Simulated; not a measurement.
# O4Cl2Rb2Bi2, r2SCAN: a self-consistent calculation at fixed positions

Program: an electronic-structure code (development build), plane waves with its own PAW datasets. The cell is a known structure type with other elements put in, at an estimated volume. It was generated, and needn't be a real material.

## Input

Lengths are in Å, energies in eV and positions fractional. Keys for the starting density, mixing and convergence are left out.

```yaml
crystal:
  lattice:
    - [8.086363, 0.0, 0.0]
    - [0.0, 4.411703, 0.0]
    - [-1.290634, 0.0, 6.327245]
  atoms:
    - { symbol: O, position: [0.864, 0.25, 0.513] }
    - { symbol: O, position: [0.136, 0.75, 0.487] }
    - { symbol: O, position: [0.4, 0.25, 0.555] }
    - { symbol: O, position: [0.6, 0.75, 0.445] }
    - { symbol: Cl, position: [0.8182, 0.75, 0.036] }
    - { symbol: Cl, position: [0.1818, 0.25, 0.964] }
    - { symbol: Rb, position: [0.9092, 0.75, 0.6637] }
    - { symbol: Rb, position: [0.0908, 0.25, 0.3363] }
    - { symbol: Bi, position: [0.5954, 0.25, 0.3101] }
    - { symbol: Bi, position: [0.4046, 0.75, 0.6899] }
kpoints:
  mp_grid: { grid: [3, 4, 3], shift: [0.5, 0.5, 0.5] }
magnetization:
  spin_polarized: false
scf:
  occupations: { method: fermi_dirac }
  lower_state_search: "off"
hamiltonian:
  pseudopotentials: { kind: paw }
  xc: r2scan
basis:
  ecutwfc: 500
```

## Result

- Free energy: -35816.6853 eV per cell, -3581.6685 eV per atom (its zero depends on the PAW datasets)
- Energy extrapolated to zero smearing: -35816.5143 eV per cell
- Valence electrons: 86
- k-points at the start of the run: 10
- Spin: not polarised

Electrons near each atom are the smooth valence density's integral over a sphere (radii in Å: O 0.95, Cl 1.28, Rb 1.40, Bi 1.40). The spheres may overlap, only waves up to 11 Å⁻¹ are summed, and the values aren't ionic charges.

| Atom | Electrons |
|---|---|
| O 1 | 5.50 |
| O 2 | 5.50 |
| O 3 | 5.56 |
| O 4 | 5.56 |
| Cl 5 | 6.17 |
| Cl 6 | 6.17 |
| Rb 7 | 7.66 |
| Rb 8 | 7.66 |
| Bi 9 | 12.49 |
| Bi 10 | 12.49 |

Long-wave Fourier components of the smooth valence density, as its integral over the cell times exp(-iG·r), in electrons:

| h k l | d, Å | Re | Im |
|---|---|---|---|
| 1 0 0 | 7.923 | -4.99 | 0.00 |
| 0 0 1 | 6.327 | -27.0 | 0.00 |
| 1 0 -1 | 5.510 | -2.73 | 0.00 |
| 1 0 1 | 4.523 | 15.7 | 0.00 |
| 2 0 0 | 3.962 | 7.30 | 0.00 |
| 1 1 0 | 3.854 | -1.94 | 0.00 |
| 1 -1 0 | 3.854 | 1.94 | 0.00 |
| 2 0 -1 | 3.708 | 14.9 | 0.00 |
| 0 1 1 | 3.619 | -19.8 | 0.00 |
| 0 1 -1 | 3.619 | 19.8 | 0.00 |
| 1 1 -1 | 3.444 | -15.4 | 0.00 |
| 1 -1 -1 | 3.444 | 15.4 | 0.00 |
| 1 0 -2 | 3.164 | 10.8 | 0.00 |
| 0 0 2 | 3.164 | 6.86 | 0.00 |

This state isn't known to be the ground state.
